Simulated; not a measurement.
# Ti4O6, PBE: a self-consistent calculation at fixed positions

Program: an electronic-structure code (development build), plane waves with its own PAW datasets. The cell is strained, with displaced atoms. It was generated, and needn't be a real material.

## Input

Lengths are in Å, energies in eV and positions fractional. Keys for the starting density, mixing and convergence are left out.

```yaml
crystal:
  lattice:
    - [5.40177795, 0.0009523, -0.00105306]
    - [2.95624738, 4.52040623, -0.00206932]
    - [2.95490764, 1.59753553, 4.22605454]
  atoms:
    - { symbol: Ti, position: [0.11203104, 0.09213256, 0.09319934] }
    - { symbol: Ti, position: [0.38658434, 0.42632859, 0.38002128] }
    - { symbol: Ti, position: [0.88436161, 0.90478427, 0.89031331] }
    - { symbol: Ti, position: [0.58479116, 0.60563215, 0.63838737] }
    - { symbol: O, position: [0.69143471, 0.81652146, 0.25220466] }
    - { symbol: O, position: [0.24122697, 0.67806251, 0.82875793] }
    - { symbol: O, position: [0.77498886, 0.22332551, 0.71132425] }
    - { symbol: O, position: [0.28362826, 0.20683207, 0.77085635] }
    - { symbol: O, position: [0.76691122, 0.30123904, 0.20121301] }
    - { symbol: O, position: [0.22121632, 0.73132276, 0.29719159] }
kpoints:
  mp_grid: { grid: [4, 4, 4], shift: [0.5, 0.5, 0.0] }
magnetization:
  spin_polarized: false
scf:
  occupations: { method: fermi_dirac }
  lower_state_search: "off"
hamiltonian:
  pseudopotentials: { kind: paw }
  xc: pbe
basis:
  ecutwfc: 420
```

## Result

- Free energy: -13382.2003 eV per cell, -1338.2200 eV per atom (its zero depends on the PAW datasets)
- Energy extrapolated to zero smearing: -13382.1467 eV per cell
- Valence electrons: 84
- k-points at the start of the run: 32
- Spin: not polarised

Electrons near each atom are the smooth valence density's integral over a sphere (radii in Å: Ti 1.40, O 0.95). The spheres may overlap, only waves up to 11 Å⁻¹ are summed, and the values aren't ionic charges.

| Atom | Electrons |
|---|---|
| Ti 1 | 16.22 |
| Ti 2 | 15.69 |
| Ti 3 | 16.06 |
| Ti 4 | 14.62 |
| O 5 | 6.14 |
| O 6 | 6.38 |
| O 7 | 6.55 |
| O 8 | 6.49 |
| O 9 | 6.25 |
| O 10 | 6.91 |

Long-wave Fourier components of the smooth valence density, as its integral over the cell times exp(-iG·r), in electrons:

| h k l | d, Å | Re | Im |
|---|---|---|---|
| 1 1 1 | 4.512 | -1.15 | -1.17 |
| 0 1 0 | 4.229 | -0.29 | 1.16 |
| 1 0 0 | 4.228 | -1.36 | -1.27 |
| 0 0 1 | 4.227 | 4.06 | 1.08 |
| 1 1 0 | 3.720 | 19.6 | 1.88 |
| 1 0 1 | 3.719 | 15.1 | -0.64 |
| 0 1 1 | 3.717 | 18.0 | -0.11 |
| 2 1 1 | 2.695 | -31.6 | -3.15 |
| 1 2 1 | 2.694 | -29.5 | 4.25 |
| 1 1 2 | 2.693 | -31.2 | -0.57 |
| 0 1 -1 | 2.570 | 16.2 | -1.47 |
| 1 -1 0 | 2.569 | 16.7 | 5.22 |
| 1 0 -1 | 2.569 | 18.2 | -0.03 |
| 2 2 1 | 2.314 | -3.96 | -1.87 |

This state isn't known to be the ground state.
